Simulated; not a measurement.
# SnLiPd2, PBE0: a self-consistent calculation at fixed positions

Program: an electronic-structure code (development build), plane waves with its own PAW datasets. The cell is strained, with displaced atoms. It was generated, and needn't be a real material.

## Input

Lengths are in Å, energies in eV and positions fractional. Keys for the starting density, mixing and convergence are left out.

```yaml
crystal:
  lattice:
    - [0.000265, 3.136038, 3.135013]
    - [3.13618, -0.001788, 3.137067]
    - [3.135292, 3.137205, -0.000901]
  atoms:
    - { symbol: Sn, position: [0.013316, 0.980373, 0.925205] }
    - { symbol: Li, position: [0.535656, 0.447979, 0.465957] }
    - { symbol: Pd, position: [0.25721, 0.279843, 0.140455], spin: 1.0 }
    - { symbol: Pd, position: [0.789493, 0.747771, 0.735058], spin: 1.0 }
kpoints:
  mp_grid: { grid: [3, 3, 3], shift: [0, 0, 0] }
magnetization:
  spin_polarized: true
scf:
  occupations: { method: fermi_dirac, width: 0.0129 }
hamiltonian:
  pseudopotentials: { kind: paw }
  xc: pbe0
basis:
  ecutwfc: 420
```

## Result

The hybrid ran on the mesh above. Its free energy and density were then corrected to a 5×5×5 mesh, by adding the change that a PBE run showed between the two meshes.

- Free energy: -20184.0911 eV per cell, -5046.0228 eV per atom (its zero depends on the PAW datasets)
- Valence electrons: 53
- k-points at the start of the run: 14
- Spin: collinear, with every site's spin moment under 0.01 μB

Electrons near each atom are the smooth valence density's integral over a sphere (radii in Å: Sn 1.40, Li 1.40, Pd 1.40). The spheres may overlap, only waves up to 11 Å⁻¹ are summed, and the values aren't ionic charges.

| Atom | Electrons |
|---|---|
| Sn 1 | 12.54 |
| Li 2 | 3.08 |
| Pd 3 | 17.47 |
| Pd 4 | 17.53 |

Long-wave Fourier components of the smooth valence density, as its integral over the cell times exp(-iG·r), in electrons:

| h k l | d, Å | Re | Im |
|---|---|---|---|
| 0 1 0 | 3.624 | 4.66 | 0.71 |
| 0 0 1 | 3.622 | 13.6 | 6.80 |
| 1 1 1 | 3.621 | -1.56 | 2.70 |
| 1 0 0 | 3.620 | 9.99 | -0.72 |
| 1 0 1 | 3.138 | -11.9 | -2.22 |
| 1 1 0 | 3.136 | -13.2 | 6.20 |
| 0 1 1 | 3.136 | -14.0 | -1.35 |
| 0 1 -1 | 2.219 | 21.2 | -9.12 |
| 1 -1 0 | 2.218 | 23.9 | -3.04 |
| 1 2 1 | 2.218 | 22.8 | 5.60 |
| 1 1 2 | 2.218 | 16.8 | 13.1 |
| 2 1 1 | 2.217 | 22.7 | 2.74 |
| 1 0 -1 | 2.217 | 20.9 | -12.4 |
| 1 -1 1 | 1.893 | 9.50 | 3.88 |

This state isn't known to be the ground state.
